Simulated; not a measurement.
# O3PbTi, PBE: a self-consistent calculation at fixed positions

Program: an electronic-structure code (development build), plane waves with its own PAW datasets. The cell is strained, with displaced atoms. It was generated, and needn't be a real material.

## Input

Lengths are in Å, energies in eV and positions fractional. Keys for the starting density, mixing and convergence are left out.

```yaml
crystal:
  lattice:
    - [4.00521699, -0.03743478, -0.0496044]
    - [-0.03743478, 3.98094106, 0.00903446]
    - [-0.0525383, 0.00956881, 4.12012556]
  atoms:
    - { symbol: O, position: [0.50153815, 0.96449507, 0.62049008] }
    - { symbol: O, position: [0.0078609, 0.49320905, 0.57292644] }
    - { symbol: O, position: [0.5075568, 0.48153609, 0.11496816] }
    - { symbol: Pb, position: [0.01820738, 0.96911172, 0.0025065] }
    - { symbol: Ti, position: [0.50381088, 0.50347779, 0.52417475] }
kpoints:
  mp_grid: { grid: [5, 5, 5], shift: [0.5, 0.0, 0.0] }
magnetization:
  spin_polarized: false
scf:
  occupations: { method: fermi_dirac, width: 0.068 }
  lower_state_search: "off"
hamiltonian:
  pseudopotentials: { kind: paw }
  xc: pbe
basis:
  ecutwfc: 420
```

## Result

- Free energy: -16112.2194 eV per cell, -3222.4439 eV per atom (its zero depends on the PAW datasets)
- Energy extrapolated to zero smearing: -16112.2194 eV per cell
- Valence electrons: 44
- k-points at the start of the run: 63
- Spin: not polarised

Electrons near each atom are the smooth valence density's integral over a sphere (radii in Å: O 0.95, Pb 1.40, Ti 1.40). The spheres may overlap, only waves up to 11 Å⁻¹ are summed, and the values aren't ionic charges.

| Atom | Electrons |
|---|---|
| O 1 | 5.69 |
| O 2 | 5.67 |
| O 3 | 5.74 |
| Pb 4 | 11.79 |
| Ti 5 | 12.21 |

Long-wave Fourier components of the smooth valence density, as the integral over the cell of the density times exp(-iG·r), in electrons:

| h k l | d, Å | Re | Im |
|---|---|---|---|
| 0 0 1 | 4.119 | -3.67 | 3.57 |
| 1 0 0 | 4.004 | -4.41 | -0.83 |
| 0 1 0 | 3.980 | -4.63 | 2.34 |
| 1 0 -1 | 2.908 | 9.87 | -1.33 |
| 0 1 1 | 2.868 | 10.5 | 3.00 |
| 0 1 -1 | 2.856 | 12.3 | -2.43 |
| 1 -1 0 | 2.849 | 9.32 | -1.42 |
| 1 0 1 | 2.836 | 9.95 | 0.01 |
| 1 1 0 | 2.797 | 9.46 | -0.38 |
| 1 -1 -1 | 2.367 | 9.47 | 2.72 |
| 1 1 -1 | 2.330 | 7.65 | 7.19 |
| 1 -1 1 | 2.321 | 6.89 | -8.69 |
| 1 1 1 | 2.298 | 8.98 | -4.26 |
| 0 0 2 | 2.060 | 11.7 | -10.4 |

This state isn't known to be the ground state.
